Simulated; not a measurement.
# Te3O7SmK2, PBE: a self-consistent calculation at fixed positions

Program: an electronic-structure code (development build), plane waves with its own PAW datasets. The cell is a known structure type with other elements put in, then strained and with its atoms displaced. It was generated, and needn't be a real material.

## Input

Lengths are in Å, energies in eV and positions fractional. Keys for the starting density, mixing and convergence are left out.

```yaml
crystal:
  lattice:
    - [4.246536, 0.006941, 0.004372]
    - [0.007042, 4.292315, -0.007154]
    - [0.013326, -0.02149, 12.922607]
  atoms:
    - { symbol: Te, position: [0.989646, 0.98311, 0.002336] }
    - { symbol: O, position: [0.983066, 0.482481, 0.999025] }
    - { symbol: Sm, position: [0.471508, 0.490442, 0.501015] }
    - { symbol: O, position: [0.497567, 0.005528, 0.36126] }
    - { symbol: O, position: [0.512011, 0.021676, 0.63945] }
    - { symbol: O, position: [0.99288, 0.518586, 0.356142] }
    - { symbol: O, position: [0.001546, 0.50902, 0.642957] }
    - { symbol: Te, position: [0.001086, 0.02294, 0.345143] }
    - { symbol: Te, position: [0.010251, 0.028365, 0.65673] }
    - { symbol: O, position: [0.992845, 0.021143, 0.169188] }
    - { symbol: O, position: [0.011165, 0.007492, 0.840064] }
    - { symbol: K, position: [0.488393, 0.494591, 0.179089] }
    - { symbol: K, position: [0.504761, 0.543791, 0.819688] }
kpoints:
  mp_grid: { grid: [4, 4, 2], shift: [0.0, 0.5, 0.0] }
magnetization:
  spin_polarized: false
scf:
  occupations: { method: fermi_dirac }
  lower_state_search: "off"
hamiltonian:
  pseudopotentials: { kind: paw }
  xc: pbe
basis:
  ecutwfc: 420
```

## Result

- Free energy: -36226.5667 eV per cell, -2786.6590 eV per atom (its zero depends on the PAW datasets)
- Energy extrapolated to zero smearing: -36226.1437 eV per cell
- Valence electrons: 124
- k-points at the start of the run: 16
- Spin: not polarised

Electrons near each atom are the smooth valence density's integral over a sphere (radii in Å: Te 1.40, O 0.95, Sm 1.40, K 1.40). The spheres may overlap, only waves up to 11 Å⁻¹ are summed, and the values aren't ionic charges.

| Atom | Electrons |
|---|---|
| Te 1 | 14.05 |
| O 2 | 5.58 |
| Sm 3 | 13.56 |
| O 4 | 5.65 |
| O 5 | 5.65 |
| O 6 | 5.62 |
| O 7 | 5.63 |
| Te 8 | 14.08 |
| Te 9 | 14.09 |
| O 10 | 5.54 |
| O 11 | 5.55 |
| K 12 | 7.82 |
| K 13 | 7.83 |

Long-wave Fourier components of the smooth valence density, as its integral over the cell times exp(-iG·r), in electrons:

| h k l | d, Å | Re | Im |
|---|---|---|---|
| 0 0 1 | 12.922 | -12.6 | -0.14 |
| 0 0 2 | 6.461 | 2.88 | -0.15 |
| 0 0 3 | 4.308 | 24.1 | 0.19 |
| 0 1 0 | 4.292 | 16.2 | -3.18 |
| 1 0 0 | 4.247 | 26.9 | -1.45 |
| 0 1 -1 | 4.077 | 5.47 | 3.72 |
| 0 1 1 | 4.069 | 3.16 | 3.37 |
| 1 0 1 | 4.037 | 15.1 | 2.87 |
| 1 0 -1 | 4.032 | 14.3 | 3.54 |
| 0 1 -2 | 3.581 | -6.37 | 0.21 |
| 0 1 2 | 3.570 | -11.9 | 1.21 |
| 1 0 2 | 3.552 | -0.61 | 0.03 |
| 1 0 -2 | 3.545 | 0.09 | -0.49 |
| 0 0 4 | 3.231 | -14.6 | 0.16 |

This state isn't known to be the ground state.
